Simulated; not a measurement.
# ErNi2B2, r2SCAN: a self-consistent calculation at fixed positions

Program: an electronic-structure code (development build), plane waves with its own PAW datasets. The cell is a known structure type with other elements put in, at an estimated volume. It was generated, and needn't be a real material.

## Input

Lengths are in Å, energies in eV and positions fractional. Keys for the starting density, mixing and convergence are left out.

```yaml
crystal:
  lattice:
    - [0.0, 3.63284, 0.0]
    - [3.63284, 0.0, 0.0]
    - [1.81642, 1.81642, -4.396058]
  atoms:
    - { symbol: Er, position: [0.0, 0.0, 0.0] }
    - { symbol: Ni, position: [0.75, 0.25, 0.5] }
    - { symbol: Ni, position: [0.25, 0.75, 0.5] }
    - { symbol: B, position: [0.3745, 0.3745, 0.251] }
    - { symbol: B, position: [0.6255, 0.6255, 0.749] }
kpoints:
  mp_grid: { grid: [5, 5, 4], shift: [0.5, 0.5, 0.0] }
magnetization:
  spin_polarized: false
scf:
  occupations: { method: gaussian, width: 0.0254 }
  lower_state_search: "off"
hamiltonian:
  pseudopotentials: { kind: paw }
  xc: r2scan
basis:
  ecutwfc: 500
```

## Result

- Free energy: -24102.0957 eV per cell, -4820.4191 eV per atom (its zero depends on the PAW datasets)
- Energy extrapolated to zero smearing: -24102.0896 eV per cell
- Valence electrons: 64
- k-points at the start of the run: 33
- Spin: not polarised

Electrons near each atom are the smooth valence density's integral over a sphere (radii in Å: Er 1.40, Ni 1.38, B 1.15). The spheres may overlap, only waves up to 11 Å⁻¹ are summed, and the values aren't ionic charges.

| Atom | Electrons |
|---|---|
| Er 1 | 20.10 |
| Ni 2 | 18.22 |
| Ni 3 | 18.22 |
| B 4 | 2.77 |
| B 5 | 2.77 |

Long-wave Fourier components of the smooth valence density, as its integral over the cell times exp(-iG·r), in electrons:

| h k l | d, Å | Re | Im |
|---|---|---|---|
| 0 0 1 | 4.396 | -13.7 | 0.00 |
| 0 1 0 | 3.357 | 13.3 | 0.00 |
| 0 1 1 | 3.357 | 13.3 | 0.00 |
| 1 0 0 | 3.357 | 13.3 | 0.00 |
| 1 0 1 | 3.357 | 13.3 | 0.00 |
| 1 1 1 | 2.569 | -10.1 | 0.00 |
| 1 -1 0 | 2.569 | -10.1 | 0.00 |
| 0 1 2 | 2.281 | 12.8 | 0.00 |
| 0 1 -1 | 2.281 | 12.8 | 0.00 |
| 1 0 2 | 2.281 | 12.8 | 0.00 |
| 1 0 -1 | 2.281 | 12.8 | 0.00 |
| 1 1 0 | 2.218 | 34.0 | 0.00 |
| 1 1 2 | 2.218 | 34.0 | 0.00 |
| 1 -1 1 | 2.218 | 34.0 | 0.00 |

A later search on this cell and these settings reached a state 8.1 meV per atom lower, so the state above isn't the ground state.
